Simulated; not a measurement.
# Se4TiZr, PBE: a self-consistent calculation at fixed positions

Program: an electronic-structure code (development build), plane waves with its own PAW datasets. The cell is a slab in vacuum. It was generated, and needn't be a real material.

## Input

Lengths are in Å, energies in eV and positions fractional. Keys for the starting density, mixing and convergence are left out.

```yaml
crystal:
  lattice:
    - [5.893971, 0.0, 0.0]
    - [-0.028562, -3.721048, 0.0]
    - [0.0, 0.0, 18.238582]
  atoms:
    - { symbol: Se, position: [0.328763, 0.981175, 0.042362] }
    - { symbol: Se, position: [0.68929, 0.005364, 0.20798] }
    - { symbol: Ti, position: [0.014843, 0.971481, 0.287604] }
    - { symbol: Se, position: [0.825795, 0.491948, 0.039834] }
    - { symbol: Se, position: [0.183924, 0.487598, 0.211785] }
    - { symbol: Zr, position: [0.51942, 0.492635, 0.288956] }
kpoints:
  mp_grid: { grid: [3, 5, 1], shift: [0.0, 0.5, 0.0] }
magnetization:
  spin_polarized: false
scf:
  occupations: { method: fermi_dirac }
  lower_state_search: "off"
hamiltonian:
  pseudopotentials: { kind: paw }
  xc: pbe
basis:
  ecutwfc: 420
```

## Result

- Free energy: -28557.3711 eV per cell, -4759.5619 eV per atom (its zero depends on the PAW datasets)
- Energy extrapolated to zero smearing: -28557.1736 eV per cell
- Valence electrons: 88
- k-points at the start of the run: 8
- Spin: not polarised

Electrons near each atom are the smooth valence density's integral over a sphere (radii in Å: Se 1.40, Ti 1.40, Zr 1.40). The spheres may overlap, only waves up to 11 Å⁻¹ are summed, and the values aren't ionic charges.

| Atom | Electrons |
|---|---|
| Se 1 | 14.46 |
| Se 2 | 15.15 |
| Ti 3 | 10.81 |
| Se 4 | 14.45 |
| Se 5 | 15.15 |
| Zr 6 | 10.11 |

Long-wave Fourier components of the smooth valence density, as its integral over the cell times exp(-iG·r), in electrons:

| h k l | d, Å | Re | Im |
|---|---|---|---|
| 0 0 1 | 18.239 | 32.9 | -61.4 |
| 0 0 2 | 9.119 | -19.8 | -19.6 |
| 0 0 3 | 6.080 | 13.9 | 16.1 |
| 1 0 0 | 5.894 | 0.84 | 0.53 |
| 1 0 1 | 5.608 | -0.17 | -0.52 |
| 1 0 -1 | 5.608 | -0.46 | 1.42 |
| 1 0 2 | 4.950 | -1.12 | 0.83 |
| 1 0 -2 | 4.950 | -1.58 | -0.28 |
| 0 0 4 | 4.560 | 38.1 | -14.8 |
| 1 0 3 | 4.232 | 0.59 | 1.56 |
| 1 0 -3 | 4.232 | 0.44 | -1.89 |
| 0 1 0 | 3.721 | 0.99 | 0.62 |
| 0 0 5 | 3.648 | 14.9 | -36.4 |
| 0 1 1 | 3.646 | 0.00 | -0.96 |

This state isn't known to be the ground state.
